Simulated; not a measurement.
# La8Pb4Zn20, PBE: a self-consistent calculation at fixed positions

Program: an electronic-structure code (development build), plane waves with its own PAW datasets. The cell is a slab in vacuum. It was generated, and needn't be a real material.

## Input

Lengths are in Å, energies in eV and positions fractional. Keys for the starting density, mixing and convergence are left out.

```yaml
crystal:
  lattice:
    - [9.053723, 0.0, 0.0]
    - [0.015229, -8.564457, 0.0]
    - [0.0, 0.0, 25.54467355]
  atoms:
    - { symbol: La, position: [0.739003, 0.442784, 0.3395625] }
    - { symbol: La, position: [0.767522, 0.567497, 0.50587752] }
    - { symbol: La, position: [0.265239, 0.672567, 0.40345529] }
    - { symbol: La, position: [0.235142, 0.786476, 0.59416654] }
    - { symbol: La, position: [0.983064, 0.002099, 0.37071525] }
    - { symbol: La, position: [0.977771, 0.194619, 0.54201687] }
    - { symbol: La, position: [0.484282, 0.041111, 0.35657014] }
    - { symbol: La, position: [0.502888, 0.154511, 0.54132446] }
    - { symbol: Pb, position: [0.753977, 0.180137, 0.44545946] }
    - { symbol: Pb, position: [0.757545, 0.344619, 0.61454887] }
    - { symbol: Pb, position: [0.216796, 0.005, 0.4695341] }
    - { symbol: Pb, position: [0.281836, 0.117239, 0.63763969] }
    - { symbol: Zn, position: [0.899034, 0.73586, 0.410161] }
    - { symbol: Zn, position: [0.90559, 0.828487, 0.57164426] }
    - { symbol: Zn, position: [0.363552, 0.378129, 0.35930244] }
    - { symbol: Zn, position: [0.369731, 0.520069, 0.50332546] }
    - { symbol: Zn, position: [0.094579, 0.411138, 0.33275039] }
    - { symbol: Zn, position: [0.130947, 0.530625, 0.51612387] }
    - { symbol: Zn, position: [0.567543, 0.717289, 0.40260884] }
    - { symbol: Zn, position: [0.583085, 0.817399, 0.5755454] }
    - { symbol: Zn, position: [0.02466, 0.398421, 0.42569013] }
    - { symbol: Zn, position: [0.983612, 0.502044, 0.61002282] }
    - { symbol: Zn, position: [0.507294, 0.799167, 0.48043554] }
    - { symbol: Zn, position: [0.498961, 0.901306, 0.66724961] }
    - { symbol: Zn, position: [0.015527, 0.842042, 0.47612705] }
    - { symbol: Zn, position: [0.029726, 0.953492, 0.65928535] }
    - { symbol: Zn, position: [0.513268, 0.403904, 0.4319877] }
    - { symbol: Zn, position: [0.480483, 0.587987, 0.59648833] }
    - { symbol: Zn, position: [0.76731, 0.88731, 0.4915069] }
    - { symbol: Zn, position: [0.756357, 0.015114, 0.63108247] }
    - { symbol: Zn, position: [0.258557, 0.290936, 0.43931514] }
    - { symbol: Zn, position: [0.236367, 0.464091, 0.60425012] }
kpoints:
  mp_grid: { grid: [2, 2, 1], shift: [0.0, 0.0, 0.0] }
magnetization:
  spin_polarized: false
scf:
  occupations: { method: cold, width: 0.1786 }
  lower_state_search: "off"
hamiltonian:
  pseudopotentials: { kind: paw }
  xc: pbe
efield:
  axis: 3
  dipole_correction: true
basis:
  ecutwfc: 420
```

## Result

- Free energy: -164001.1780 eV per cell, -5125.0368 eV per atom (its zero depends on the PAW datasets)
- Energy extrapolated to zero smearing: -164001.1866 eV per cell
- Valence electrons: 384
- k-points at the start of the run: 4
- Spin: not polarised

Electrons near each atom are the smooth valence density's integral over a sphere (radii in Å: La 1.40, Pb 1.40, Zn 1.40). The spheres may overlap, only waves up to 11 Å⁻¹ are summed, and the values aren't ionic charges.

| Atom | Electrons |
|---|---|
| La 1 | 8.14 |
| La 2 | 8.27 |
| La 3 | 8.29 |
| La 4 | 8.34 |
| La 5 | 8.28 |
| La 6 | 8.25 |
| La 7 | 8.15 |
| La 8 | 8.16 |
| Pb 9 | 12.19 |
| Pb 10 | 12.20 |
| Pb 11 | 12.34 |
| Pb 12 | 12.12 |
| Zn 13 | 11.52 |
| Zn 14 | 11.34 |
| Zn 15 | 11.42 |
| Zn 16 | 11.50 |
| Zn 17 | 11.12 |
| Zn 18 | 11.46 |
| Zn 19 | 11.44 |
| Zn 20 | 11.46 |
| Zn 21 | 11.28 |
| Zn 22 | 11.35 |
| Zn 23 | 11.49 |
| Zn 24 | 11.04 |
| Zn 25 | 11.87 |
| Zn 26 | 11.11 |
| Zn 27 | 11.44 |
| Zn 28 | 11.35 |
| Zn 29 | 11.56 |
| Zn 30 | 11.18 |
| Zn 31 | 11.47 |
| Zn 32 | 11.38 |

Long-wave Fourier components of the smooth valence density, as its integral over the cell times exp(-iG·r), in electrons:

| h k l | d, Å | Re | Im |
|---|---|---|---|
| 0 0 1 | 25.545 | -311 | 4.31 |
| 0 0 2 | 12.772 | 144 | -4.97 |
| 1 0 0 | 9.054 | 3.45 | -10.1 |
| 0 1 0 | 8.565 | -9.75 | 16.2 |
| 1 0 1 | 8.534 | -6.91 | 6.00 |
| 1 0 -1 | 8.534 | 0.93 | 6.95 |
| 0 0 3 | 8.515 | 8.78 | -2.12 |
| 0 1 1 | 8.120 | -4.77 | 10.8 |
| 0 1 -1 | 8.120 | 27.1 | -49.6 |
| 1 0 2 | 7.386 | 8.83 | -0.60 |
| 1 0 -2 | 7.386 | -4.55 | 2.84 |
| 0 1 2 | 7.113 | 6.14 | -3.90 |
| 0 1 -2 | 7.113 | -29.8 | 53.7 |
| 0 0 4 | 6.386 | -71.0 | 17.6 |

This state isn't known to be the ground state.
